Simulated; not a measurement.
# W2Cl4, a composed functional: a self-consistent calculation at fixed positions

Program: an electronic-structure code (development build), plane waves with its own PAW datasets. The cell is a known structure type with other elements put in, then strained and with its atoms displaced. It was generated, and needn't be a real material.

## Input

Lengths are in Å, energies in eV and positions fractional. Keys for the starting density, mixing and convergence are left out.

```yaml
crystal:
  lattice:
    - [6.088903, 0.078873, -0.118827]
    - [0.078873, 6.465268, 0.051257]
    - [-0.081256, 0.035051, 4.071721]
  atoms:
    - { symbol: W, position: [0.990687, 0.001963, 0.993001], spin: 1.0 }
    - { symbol: W, position: [0.506101, 0.500484, 0.496428], spin: 1.0 }
    - { symbol: Cl, position: [0.302659, 0.31406, 0.997511] }
    - { symbol: Cl, position: [0.193515, 0.825224, 0.523903] }
    - { symbol: Cl, position: [0.679231, 0.694581, 0.020769] }
    - { symbol: Cl, position: [0.797157, 0.184745, 0.53176] }
kpoints:
  mp_grid: { grid: [2, 2, 3], shift: [0, 0, 0] }
magnetization:
  spin_polarized: true
scf:
  occupations: { method: fermi_dirac }
hamiltonian:
  pseudopotentials: { kind: paw }
  xc:
    exchange: pbe
    correlation: pbe
    exx: { coeff: 0.325, omega: 0.32 }
basis:
  ecutwfc: 420
```

## Result

The hybrid ran on the mesh above. Its free energy and density were then corrected to a 3×3×5 mesh, by adding the change that a PBE run showed between the two meshes.

- Free energy: -25091.7365 eV per cell, -4181.9561 eV per atom (its zero depends on the PAW datasets)
- Valence electrons: 56
- k-points at the start of the run: 8
- Spin: collinear
- Total spin moment of the cell: about 8.6 μB

Electrons near each atom are the smooth valence density's integral over a sphere (radii in Å: W 1.40, Cl 1.28). The spheres may overlap, only waves up to 11 Å⁻¹ are summed, and the values aren't ionic charges. The spin moments are the program's own, from other spheres that don't overlap.

| Atom | Electrons | Spin moment, μB |
|---|---|---|
| W 1 | 12.05 | 2.44 |
| W 2 | 12.00 | 2.61 |
| Cl 3 | 6.23 | 0.03 |
| Cl 4 | 6.26 | 0.03 |
| Cl 5 | 6.26 | 0.04 |
| Cl 6 | 6.30 | 0.05 |

Long-wave Fourier components of the smooth valence density, as its integral over the cell times exp(-iG·r), in electrons:

| h k l | d, Å | Re | Im |
|---|---|---|---|
| 0 1 0 | 6.463 | 0.73 | -0.15 |
| 1 0 0 | 6.084 | -0.69 | 0.94 |
| 1 1 0 | 4.488 | 22.9 | -0.19 |
| 1 -1 0 | 4.374 | 22.6 | 0.76 |
| 0 0 1 | 4.069 | 0.12 | 1.36 |
| 0 1 1 | 3.470 | 11.1 | 1.38 |
| 1 0 -1 | 3.446 | 10.7 | -1.36 |
| 0 1 -1 | 3.417 | 9.38 | -1.39 |
| 1 0 1 | 3.322 | 11.0 | 1.16 |
| 0 2 0 | 3.232 | 5.41 | 0.34 |
| 2 0 0 | 3.042 | 4.25 | -0.59 |
| 1 -1 -1 | 3.041 | 12.3 | 2.88 |
| 1 1 -1 | 3.041 | -11.8 | -1.17 |
| 1 1 1 | 2.989 | -12.3 | 2.21 |

This state isn't known to be the ground state.
